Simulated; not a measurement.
# BiO8Be2Ag, r2SCAN: a self-consistent calculation at fixed positions

Program: an electronic-structure code (development build), plane waves with its own PAW datasets. The cell is a known structure type with other elements put in, at an estimated volume, with no exact symmetry. It was generated, and needn't be a real material.

## Input

Lengths are in Å, energies in eV and positions fractional. Keys for the starting density, mixing and convergence are left out.

```yaml
crystal:
  lattice:
    - [-0.08453244, 4.98039257, -0.010388]
    - [4.84305513, -0.08453244, 0.07165259]
    - [2.295707, 2.46004311, -5.91700475]
  atoms:
    - { symbol: Bi, position: [0.50065, 0.474701, 0.022086] }
    - { symbol: O, position: [0.184425, 0.360802, 0.845781] }
    - { symbol: O, position: [0.654299, 0.046366, 0.138441] }
    - { symbol: O, position: [0.926958, 0.838037, 0.874597] }
    - { symbol: O, position: [0.187153, 0.799273, 0.166868] }
    - { symbol: Be, position: [0.011541, 0.014362, 0.001136] }
    - { symbol: O, position: [0.741372, 0.42604, 0.6454] }
    - { symbol: O, position: [0.59167, 0.394643, 0.335541] }
    - { symbol: O, position: [0.556803, 0.924819, 0.679493] }
    - { symbol: O, position: [0.084906, 0.221644, 0.315753] }
    - { symbol: Ag, position: [0.244096, 0.745011, 0.480882] }
    - { symbol: Be, position: [0.735109, 0.249103, 0.505039] }
kpoints:
  mp_grid: { grid: [4, 4, 3], shift: [0.0, 0.0, 0.0] }
magnetization:
  spin_polarized: false
scf:
  occupations: { method: fermi_dirac }
  lower_state_search: "off"
hamiltonian:
  pseudopotentials: { kind: paw }
  xc: r2scan
basis:
  ecutwfc: 500
```

## Result

- Free energy: -24733.5789 eV per cell, -2061.1316 eV per atom (its zero depends on the PAW datasets)
- Energy extrapolated to zero smearing: -24733.3698 eV per cell
- Valence electrons: 86
- k-points at the start of the run: 26
- Spin: not polarised

Electrons near each atom are the smooth valence density's integral over a sphere (radii in Å: Bi 1.40, O 0.95, Be 1.31, Ag 1.40). The spheres may overlap, only waves up to 11 Å⁻¹ are summed, and the values aren't ionic charges.

| Atom | Electrons |
|---|---|
| Bi 1 | 12.49 |
| O 2 | 5.47 |
| O 3 | 5.47 |
| O 4 | 5.50 |
| O 5 | 5.46 |
| Be 6 | 4.01 |
| O 7 | 5.51 |
| O 8 | 5.53 |
| O 9 | 5.42 |
| O 10 | 5.46 |
| Ag 11 | 17.64 |
| Be 12 | 4.90 |

Long-wave Fourier components of the smooth valence density, as its integral over the cell times exp(-iG·r), in electrons:

| h k l | d, Å | Re | Im |
|---|---|---|---|
| 0 0 1 | 5.946 | -2.11 | -4.60 |
| 1 0 1 | 4.598 | -9.95 | 11.2 |
| 1 0 0 | 4.587 | -8.40 | -10.2 |
| 0 1 0 | 4.528 | -7.21 | 8.17 |
| 0 1 1 | 4.438 | -4.95 | -10.7 |
| 1 -1 0 | 3.531 | -6.59 | -1.72 |
| 1 1 1 | 3.412 | -7.28 | -2.39 |
| 0 1 -1 | 3.111 | 1.26 | -6.61 |
| 1 0 2 | 3.106 | 4.15 | 1.28 |
| 1 0 -1 | 3.096 | 2.91 | 6.22 |
| 1 -1 1 | 3.068 | 19.3 | 4.08 |
| 0 1 2 | 3.024 | -4.40 | 7.88 |
| 1 -1 -1 | 3.005 | 23.8 | -0.55 |
| 1 1 0 | 2.982 | 20.9 | 4.12 |

This state isn't known to be the ground state.
